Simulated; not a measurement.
# SrO3Ti, a composed functional: a self-consistent calculation at fixed positions

Program: an electronic-structure code (development build), plane waves with its own PAW datasets. The cell is a known structure type with other elements put in, at an estimated volume. It was generated, and needn't be a real material.

## Input

Lengths are in Å, energies in eV and positions fractional. Keys for the starting density, mixing and convergence are left out.

```yaml
crystal:
  lattice:
    - [3.939402, 0.0, 0.0]
    - [0.0, 3.939402, 0.0]
    - [0.0, 0.0, 3.939402]
  atoms:
    - { symbol: Sr, position: [0.0, 0.0, 0.0], spin: 0.0 }
    - { symbol: O, position: [0.5, 0.5, 0.0], spin: 0.0 }
    - { symbol: O, position: [0.0, 0.5, 0.5], spin: 0.0 }
    - { symbol: O, position: [0.5, 0.0, 0.5], spin: 0.0 }
    - { symbol: Ti, position: [0.5, 0.5, 0.5], spin: 1.0 }
kpoints:
  mp_grid: { grid: [3, 3, 3], shift: [0, 0, 0] }
magnetization:
  spin_polarized: true
scf:
  occupations: { method: fermi_dirac }
hamiltonian:
  pseudopotentials: { kind: paw }
  xc:
    exchange: pbe
    correlation: pbe
    exx: { coeff: 0.174, omega: 0.161 }
basis:
  ecutwfc: 420
```

## Result

The hybrid ran on the mesh above. Its free energy and density were then corrected to a 5×5×5 mesh, by adding the change that a PBE run showed between the two meshes.

- Free energy: -7755.6372 eV per cell, -1551.1274 eV per atom (its zero depends on the PAW datasets)
- Valence electrons: 40
- k-points at the start of the run: 4
- Spin: collinear, with every site's spin moment under 0.01 μB

Electrons near each atom are the smooth valence density's integral over a sphere (radii in Å: Sr 1.40, O 0.95, Ti 1.40). The spheres may overlap, only waves up to 11 Å⁻¹ are summed, and the values aren't ionic charges.

| Atom | Electrons |
|---|---|
| Sr 1 | 8.03 |
| O 2 | 5.75 |
| O 3 | 5.75 |
| O 4 | 5.75 |
| Ti 5 | 11.85 |

Long-wave Fourier components of the smooth valence density, as its integral over the cell times exp(-iG·r), in electrons:

| h k l | d, Å | Re | Im |
|---|---|---|---|
| 0 0 1 | 3.939 | -7.61 | 0.00 |
| 0 1 0 | 3.939 | -7.61 | 0.00 |
| 1 0 0 | 3.939 | -7.61 | 0.00 |
| 0 1 1 | 2.786 | 6.57 | 0.00 |
| 0 1 -1 | 2.786 | 6.57 | 0.00 |
| 1 0 1 | 2.786 | 6.57 | 0.00 |
| 1 0 -1 | 2.786 | 6.57 | 0.00 |
| 1 1 0 | 2.786 | 6.57 | 0.00 |
| 1 -1 0 | 2.786 | 6.57 | 0.00 |
| 1 1 1 | 2.274 | 8.31 | 0.00 |
| 1 1 -1 | 2.274 | 8.31 | 0.00 |
| 1 -1 1 | 2.274 | 8.31 | 0.00 |
| 1 -1 -1 | 2.274 | 8.31 | 0.00 |
| 0 0 2 | 1.970 | 15.8 | 0.00 |

This state isn't known to be the ground state.
